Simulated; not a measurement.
# O4Br2Cd2Bi2, PBEsol: a self-consistent calculation at fixed positions

Program: an electronic-structure code (development build), plane waves with its own PAW datasets. The cell is a known structure type with other elements put in, at an estimated volume. It was generated, and needn't be a real material. It carries a charge of -1 e.

## Input

Lengths are in Å, energies in eV and positions fractional. Keys for the starting density, mixing and convergence are left out.

```yaml
crystal:
  lattice:
    - [7.759917, 0.0, 0.0]
    - [0.0, 4.233603, 0.0]
    - [-1.238531, 0.0, 6.071815]
  atoms:
    - { symbol: O, position: [0.864, 0.25, 0.513], spin: 0.1 }
    - { symbol: O, position: [0.136, 0.75, 0.487], spin: 0.1 }
    - { symbol: O, position: [0.4, 0.25, 0.555], spin: 0.1 }
    - { symbol: O, position: [0.6, 0.75, 0.445], spin: 0.1 }
    - { symbol: Br, position: [0.8182, 0.75, 0.036], spin: 0.1 }
    - { symbol: Br, position: [0.1818, 0.25, 0.964], spin: 0.1 }
    - { symbol: Cd, position: [0.9092, 0.75, 0.6637], spin: 0.1 }
    - { symbol: Cd, position: [0.0908, 0.25, 0.3363], spin: 0.1 }
    - { symbol: Bi, position: [0.5954, 0.25, 0.3101], spin: 0.1 }
    - { symbol: Bi, position: [0.4046, 0.75, 0.6899], spin: 0.1 }
kpoints:
  mp_grid: { grid: [3, 4, 3], shift: [0.0, 0.0, 0.0] }
magnetization:
  spin_polarized: true
scf:
  occupations: { method: fermi_dirac, width: 0.0301 }
hamiltonian:
  pseudopotentials: { kind: paw }
  xc: pbesol
basis:
  ecutwfc: 420
total_charge: -1.0
```

## Result

- Free energy: -48559.0458 eV per cell, -4855.9046 eV per atom (its zero depends on the PAW datasets)
- Energy extrapolated to zero smearing: -48559.0357 eV per cell
- Valence electrons: 109
- k-points at the start of the run: 15
- Spin: collinear, with every site's spin moment under 0.01 μB

Electrons near each atom are the smooth valence density's integral over a sphere (radii in Å: O 0.95, Br 1.40, Cd 1.40, Bi 1.40). The spheres may overlap, only waves up to 11 Å⁻¹ are summed, and the values aren't ionic charges.

| Atom | Electrons |
|---|---|
| O 1 | 5.60 |
| O 2 | 5.60 |
| O 3 | 5.62 |
| O 4 | 5.62 |
| Br 5 | 6.14 |
| Br 6 | 6.14 |
| Cd 7 | 18.75 |
| Cd 8 | 18.75 |
| Bi 9 | 12.79 |
| Bi 10 | 12.79 |

Long-wave Fourier components of the smooth valence density, as the integral over the cell of the density times exp(-iG·r), in electrons:

| h k l | d, Å | Re | Im |
|---|---|---|---|
| 1 0 0 | 7.603 | 12.7 | 0.00 |
| 0 0 1 | 6.072 | -38.4 | 0.00 |
| 1 0 -1 | 5.288 | -2.41 | 0.00 |
| 1 0 1 | 4.340 | -3.45 | 0.00 |
| 2 0 0 | 3.802 | 16.3 | 0.00 |
| 1 1 0 | 3.699 | -11.1 | 0.00 |
| 1 -1 0 | 3.699 | 11.1 | 0.00 |
| 2 0 -1 | 3.558 | 26.7 | 0.00 |
| 0 1 1 | 3.473 | -36.2 | 0.00 |
| 0 1 -1 | 3.473 | 36.2 | 0.00 |
| 1 1 -1 | 3.305 | 5.29 | 0.00 |
| 1 -1 -1 | 3.305 | -5.29 | 0.00 |
| 1 0 -2 | 3.036 | -5.60 | 0.00 |
| 0 0 2 | 3.036 | -3.09 | 0.00 |

This state isn't known to be the ground state.
